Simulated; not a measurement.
# La2Ru2BC, r2SCAN: a self-consistent calculation at fixed positions

Program: an electronic-structure code (development build), plane waves with its own PAW datasets. The cell is a known structure type with other elements put in, at an estimated volume. It was generated, and needn't be a real material.

## Input

Lengths are in Å, energies in eV and positions fractional. Keys for the starting density, mixing and convergence are left out.

```yaml
crystal:
  lattice:
    - [-2.07473517, 3.03274014, 4.50788035]
    - [4.14947133, 0.0, 0.0]
    - [2.07473517, 3.03274014, -4.50788035]
  atoms:
    - { symbol: La, position: [0.18923, 0.68923, 0.81077] }
    - { symbol: La, position: [0.81077, 0.31077, 0.18923] }
    - { symbol: Ru, position: [0.29332, 0.0, 0.29332] }
    - { symbol: Ru, position: [0.70668, 0.0, 0.70668] }
    - { symbol: B, position: [0.5, 0.5, 0.5] }
    - { symbol: C, position: [0.0, 0.0, 0.0] }
kpoints:
  mp_grid: { grid: [4, 5, 4], shift: [0.0, 0.0, 0.0] }
magnetization:
  spin_polarized: false
scf:
  occupations: { method: fermi_dirac, width: 0.021 }
  lower_state_search: "off"
hamiltonian:
  pseudopotentials: { kind: paw }
  xc: r2scan
basis:
  ecutwfc: 500
```

## Result

- Free energy: -24719.5318 eV per cell, -4119.9220 eV per atom (its zero depends on the PAW datasets)
- Energy extrapolated to zero smearing: -24719.5284 eV per cell
- Valence electrons: 61
- k-points at the start of the run: 27
- Spin: not polarised

Electrons near each atom are the smooth valence density's integral over a sphere (radii in Å: La 1.40, Ru 1.40, B 1.15, C 1.06). The spheres may overlap, only waves up to 11 Å⁻¹ are summed, and the values aren't ionic charges.

| Atom | Electrons |
|---|---|
| La 1 | 8.26 |
| La 2 | 8.26 |
| Ru 3 | 15.72 |
| Ru 4 | 15.72 |
| B 5 | 2.40 |
| C 6 | 4.38 |

Long-wave Fourier components of the smooth valence density, as its integral over the cell times exp(-iG·r), in electrons:

| h k l | d, Å | Re | Im |
|---|---|---|---|
| 0 0 1 | 5.033 | -0.57 | 0.00 |
| 1 0 0 | 5.033 | -0.57 | 0.00 |
| 1 0 -1 | 4.508 | 21.1 | 0.00 |
| 0 1 0 | 3.769 | 20.0 | 0.00 |
| 1 -1 -1 | 3.769 | 20.0 | 0.00 |
| 0 1 1 | 3.425 | -11.3 | 0.00 |
| 1 -1 0 | 3.425 | -11.3 | 0.00 |
| 1 0 1 | 3.033 | -5.01 | 0.00 |
| 0 1 -1 | 2.727 | 3.44 | 0.00 |
| 1 1 0 | 2.727 | 3.44 | 0.00 |
| 1 -1 -2 | 2.727 | 3.45 | 0.00 |
| 2 -1 -1 | 2.727 | 3.45 | 0.00 |
| 1 0 -2 | 2.693 | -9.45 | 0.00 |
| 2 0 -1 | 2.693 | -9.45 | 0.00 |

This state isn't known to be the ground state.
